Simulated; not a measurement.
# Nd2Ti2S2O4Cl, PBE: a self-consistent calculation at fixed positions

Program: an electronic-structure code (development build), plane waves with its own PAW datasets. The cell is a crystal's, with a point defect. It was generated, and needn't be a real material.

## Input

Lengths are in Å, energies in eV and positions fractional. Keys for the starting density, mixing and convergence are left out.

```yaml
crystal:
  lattice:
    - [0.012247, 3.992668, 0.004879]
    - [3.991558, 0.012247, 0.003432]
    - [1.991621, 1.987841, -12.020925]
  atoms:
    - { symbol: Nd, position: [0.339375, 0.325511, 0.33156] }
    - { symbol: Nd, position: [0.663197, 0.66436, 0.669841] }
    - { symbol: Ti, position: [0.084517, 0.077177, 0.842983] }
    - { symbol: Ti, position: [0.915567, 0.923676, 0.159345] }
    - { symbol: S, position: [0.201851, 0.189597, 0.596196] }
    - { symbol: S, position: [0.800834, 0.799995, 0.404091] }
    - { symbol: O, position: [0.593949, 0.105467, 0.806068] }
    - { symbol: O, position: [0.102815, 0.597176, 0.807777] }
    - { symbol: O, position: [0.411707, 0.901888, 0.194568] }
    - { symbol: Cl, position: [0.90375, 0.397668, 0.19021] }
    - { symbol: O, position: [0.988969, 0.99045, 0.003793] }
kpoints:
  mp_grid: { grid: [5, 5, 2], shift: [0.5, 0.5, 0.0] }
magnetization:
  spin_polarized: false
scf:
  occupations: { method: fermi_dirac }
  lower_state_search: "off"
hamiltonian:
  pseudopotentials: { kind: paw }
  xc: pbe
basis:
  ecutwfc: 420
```

## Result

- Free energy: -24826.8457 eV per cell, -2256.9860 eV per atom (its zero depends on the PAW datasets)
- Energy extrapolated to zero smearing: -24826.1940 eV per cell
- Valence electrons: 95
- k-points at the start of the run: 26
- Spin: not polarised

Electrons near each atom are the smooth valence density's integral over a sphere (radii in Å: Nd 1.40, Ti 1.40, S 1.32, O 0.95, Cl 1.28). The spheres may overlap, only waves up to 11 Å⁻¹ are summed, and the values aren't ionic charges.

| Atom | Electrons |
|---|---|
| Nd 1 | 11.57 |
| Nd 2 | 11.41 |
| Ti 3 | 11.26 |
| Ti 4 | 12.21 |
| S 5 | 5.34 |
| S 6 | 5.34 |
| O 7 | 5.65 |
| O 8 | 5.65 |
| O 9 | 5.66 |
| Cl 10 | 6.85 |
| O 11 | 5.64 |

Long-wave Fourier components of the smooth valence density, as its integral over the cell times exp(-iG·r), in electrons:

| h k l | d, Å | Re | Im |
|---|---|---|---|
| 0 0 1 | 12.025 | 4.82 | -0.86 |
| 0 0 2 | 6.013 | -27.9 | -0.28 |
| 0 0 3 | 4.008 | -10.3 | -0.48 |
| 1 0 0 | 3.940 | 12.4 | 0.16 |
| 0 1 0 | 3.939 | 14.9 | 0.09 |
| 1 0 1 | 3.937 | 14.3 | 0.48 |
| 0 1 1 | 3.937 | 13.3 | -0.87 |
| 1 0 -1 | 3.577 | 15.8 | 0.00 |
| 0 1 -1 | 3.575 | 16.2 | 1.71 |
| 0 1 2 | 3.571 | 16.2 | -0.46 |
| 1 0 2 | 3.570 | 18.2 | 0.31 |
| 1 0 -2 | 3.076 | -6.92 | 0.48 |
| 0 1 -2 | 3.074 | -8.90 | 0.76 |
| 0 1 3 | 3.069 | -8.56 | 0.54 |

This state isn't known to be the ground state.
